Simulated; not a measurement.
# Li3YSb2, a composed functional: a self-consistent calculation at fixed positions

Program: an electronic-structure code (development build), plane waves with its own PAW datasets. The cell is a known structure type with other elements put in, then strained and with its atoms displaced. It was generated, and needn't be a real material.

## Input

Lengths are in Å, energies in eV and positions fractional. Keys for the starting density, mixing and convergence are left out.

```yaml
crystal:
  lattice:
    - [2.321191, 3.967363, 0.017773]
    - [-2.337612, 3.976844, 0.010104]
    - [0.012255, 0.025721, 7.280133]
  atoms:
    - { symbol: Li, position: [0.371949, 0.312518, 0.635119] }
    - { symbol: Li, position: [0.628561, 0.715128, 0.356517] }
    - { symbol: Li, position: [0.001461, 0.991241, 0.527731] }
    - { symbol: "Y", position: [0.059948, 0.986318, 0.001614] }
    - { symbol: Sb, position: [0.367188, 0.310438, 0.260501] }
    - { symbol: Sb, position: [0.63766, 0.722483, 0.725366] }
kpoints:
  mp_grid: { grid: [5, 5, 3], shift: [0.5, 0.0, 0.0] }
magnetization:
  spin_polarized: false
scf:
  occupations: { method: fermi_dirac }
  lower_state_search: "off"
hamiltonian:
  pseudopotentials: { kind: paw }
  xc: { exchange: r2scan, correlation: pbe }
basis:
  ecutwfc: 500
```

## Result

- Free energy: -17477.7570 eV per cell, -2912.9595 eV per atom (its zero depends on the PAW datasets)
- Energy extrapolated to zero smearing: -17477.7554 eV per cell
- Valence electrons: 50
- k-points at the start of the run: 38
- Spin: not polarised

Electrons near each atom are the smooth valence density's integral over a sphere (radii in Å: Li 1.40, Y 1.40, Sb 1.40). The spheres may overlap, only waves up to 11 Å⁻¹ are summed, and the values aren't ionic charges.

| Atom | Electrons |
|---|---|
| Li 1 | 2.88 |
| Li 2 | 2.86 |
| Li 3 | 2.55 |
| Y 4 | 8.64 |
| Sb 5 | 13.26 |
| Sb 6 | 13.28 |

Long-wave Fourier components of the smooth valence density, as its integral over the cell times exp(-iG·r), in electrons:

| h k l | d, Å | Re | Im |
|---|---|---|---|
| 0 0 1 | 7.280 | 0.31 | 0.13 |
| 0 1 0 | 4.026 | 1.64 | 1.45 |
| 1 0 0 | 4.011 | -9.17 | -2.30 |
| 1 1 0 | 3.972 | -5.33 | -0.26 |
| 0 0 2 | 3.640 | -12.7 | -2.68 |
| 0 1 1 | 3.524 | -11.0 | 1.59 |
| 1 0 1 | 3.523 | -5.96 | -2.27 |
| 0 1 -1 | 3.522 | 21.7 | -2.59 |
| 1 0 -1 | 3.504 | 19.7 | -3.46 |
| 1 1 1 | 3.497 | 20.3 | -2.78 |
| 1 1 -1 | 3.477 | -7.61 | -0.04 |
| 1 0 2 | 2.704 | 16.8 | -1.55 |
| 0 1 2 | 2.701 | 10.7 | -0.21 |
| 0 1 -2 | 2.699 | 10.4 | 0.52 |

This state isn't known to be the ground state.
